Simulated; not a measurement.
# Pb2Ag2Br2S2, r2SCAN: a self-consistent calculation at fixed positions

Program: an electronic-structure code (development build), plane waves with its own PAW datasets. The cell is a known structure type with other elements put in, at an estimated volume. It was generated, and needn't be a real material.

## Input

Lengths are in Å, energies in eV and positions fractional. Keys for the starting density, mixing and convergence are left out.

```yaml
crystal:
  lattice:
    - [4.152482, 0.0, 0.0]
    - [0.0, 4.152482, 0.0]
    - [0.0, 0.0, 11.54684]
  atoms:
    - { symbol: Pb, position: [0.25, 0.25, 0.8912] }
    - { symbol: Pb, position: [0.75, 0.75, 0.1088] }
    - { symbol: Ag, position: [0.25, 0.25, 0.3447] }
    - { symbol: Ag, position: [0.75, 0.75, 0.6553] }
    - { symbol: Br, position: [0.25, 0.25, 0.596] }
    - { symbol: Br, position: [0.75, 0.75, 0.404] }
    - { symbol: S, position: [0.75, 0.25, 0.0] }
    - { symbol: S, position: [0.25, 0.75, 0.0] }
kpoints:
  mp_grid: { grid: [4, 4, 2], shift: [0.0, 0.0, 0.0] }
magnetization:
  spin_polarized: false
scf:
  occupations: { method: fermi_dirac }
  lower_state_search: "off"
hamiltonian:
  pseudopotentials: { kind: paw }
  xc: r2scan
basis:
  ecutwfc: 500
```

## Result

- Free energy: -46444.5452 eV per cell, -5805.5681 eV per atom (its zero depends on the PAW datasets)
- Energy extrapolated to zero smearing: -46444.5309 eV per cell
- Valence electrons: 92
- k-points at the start of the run: 12
- Spin: not polarised

Electrons near each atom are the smooth valence density's integral over a sphere (radii in Å: Pb 1.40, Ag 1.40, Br 1.40, S 1.32). The spheres may overlap, only waves up to 11 Å⁻¹ are summed, and the values aren't ionic charges.

| Atom | Electrons |
|---|---|
| Pb 1 | 12.38 |
| Pb 2 | 12.38 |
| Ag 3 | 17.77 |
| Ag 4 | 17.77 |
| Br 5 | 6.06 |
| Br 6 | 6.06 |
| S 7 | 5.87 |
| S 8 | 5.87 |

Long-wave Fourier components of the smooth valence density, as its integral over the cell times exp(-iG·r), in electrons:

| h k l | d, Å | Re | Im |
|---|---|---|---|
| 0 0 1 | 11.547 | 0.41 | 0.00 |
| 0 0 2 | 5.773 | 5.86 | 0.00 |
| 0 1 1 | 3.908 | -7.60 | 0.00 |
| 0 1 -1 | 3.908 | 7.60 | 0.00 |
| 1 0 1 | 3.908 | -7.60 | 0.00 |
| 1 0 -1 | 3.908 | 7.60 | 0.00 |
| 0 0 3 | 3.849 | 29.4 | 0.00 |
| 0 1 2 | 3.371 | 35.3 | 0.00 |
| 0 1 -2 | 3.371 | -35.3 | 0.00 |
| 1 0 2 | 3.371 | 35.3 | 0.00 |
| 1 0 -2 | 3.371 | -35.3 | 0.00 |
| 1 1 0 | 2.936 | -39.9 | 0.00 |
| 1 -1 0 | 2.936 | 39.9 | 0.00 |
| 0 0 4 | 2.887 | -30.0 | 0.00 |

This state isn't known to be the ground state.
